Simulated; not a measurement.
# S2Ni2Ce2O2, PBEsol: a self-consistent calculation at fixed positions

Program: an electronic-structure code (development build), plane waves with its own PAW datasets. The cell is a known structure type with other elements put in, at an estimated volume. It was generated, and needn't be a real material.

## Input

Lengths are in Å, energies in eV and positions fractional. Keys for the starting density, mixing and convergence are left out.

```yaml
crystal:
  lattice:
    - [3.83826077, 0.0, 0.0]
    - [0.0, 3.83826077, 0.0]
    - [0.0, 0.0, 8.1676056]
  atoms:
    - { symbol: S, position: [0.25, 0.25, 0.67] }
    - { symbol: S, position: [0.75, 0.75, 0.33] }
    - { symbol: Ni, position: [0.25, 0.75, 0.5] }
    - { symbol: Ni, position: [0.75, 0.25, 0.5] }
    - { symbol: Ce, position: [0.25, 0.25, 0.1508] }
    - { symbol: Ce, position: [0.75, 0.75, 0.8492] }
    - { symbol: O, position: [0.25, 0.75, 0.0] }
    - { symbol: O, position: [0.75, 0.25, 0.0] }
kpoints:
  mp_grid: { grid: [5, 5, 3], shift: [0.0, 0.0, 0.0] }
magnetization:
  spin_polarized: false
scf:
  occupations: { method: cold, width: 0.1418 }
  lower_state_search: "off"
hamiltonian:
  pseudopotentials: { kind: paw }
  xc: pbesol
basis:
  ecutwfc: 420
```

## Result

- Free energy: -27482.4449 eV per cell, -3435.3056 eV per atom (its zero depends on the PAW datasets)
- Energy extrapolated to zero smearing: -27482.4572 eV per cell
- Valence electrons: 84
- k-points at the start of the run: 12
- Spin: not polarised

Electrons near each atom are the smooth valence density's integral over a sphere (radii in Å: S 1.32, Ni 1.38, Ce 1.40, O 0.95). The spheres may overlap, only waves up to 11 Å⁻¹ are summed, and the values aren't ionic charges.

| Atom | Electrons |
|---|---|
| S 1 | 5.45 |
| S 2 | 5.45 |
| Ni 3 | 17.76 |
| Ni 4 | 17.76 |
| Ce 5 | 9.46 |
| Ce 6 | 9.46 |
| O 7 | 5.74 |
| O 8 | 5.74 |

Long-wave Fourier components of the smooth valence density, as its integral over the cell times exp(-iG·r), in electrons:

| h k l | d, Å | Re | Im |
|---|---|---|---|
| 0 0 1 | 8.168 | -16.0 | 0.00 |
| 0 0 2 | 4.084 | 32.4 | 0.00 |
| 0 1 1 | 3.474 | -3.61 | 0.00 |
| 0 1 -1 | 3.474 | 3.61 | 0.00 |
| 1 0 1 | 3.474 | -3.61 | 0.00 |
| 1 0 -1 | 3.474 | 3.61 | 0.00 |
| 0 1 2 | 2.797 | -11.4 | 0.00 |
| 0 1 -2 | 2.797 | 11.4 | 0.00 |
| 1 0 2 | 2.797 | -11.4 | 0.00 |
| 1 0 -2 | 2.797 | 11.4 | 0.00 |
| 0 0 3 | 2.723 | -20.5 | 0.00 |
| 1 1 0 | 2.714 | 22.4 | 0.00 |
| 1 -1 0 | 2.714 | -22.4 | 0.00 |
| 1 1 1 | 2.576 | -19.2 | 0.00 |

This state isn't known to be the ground state.
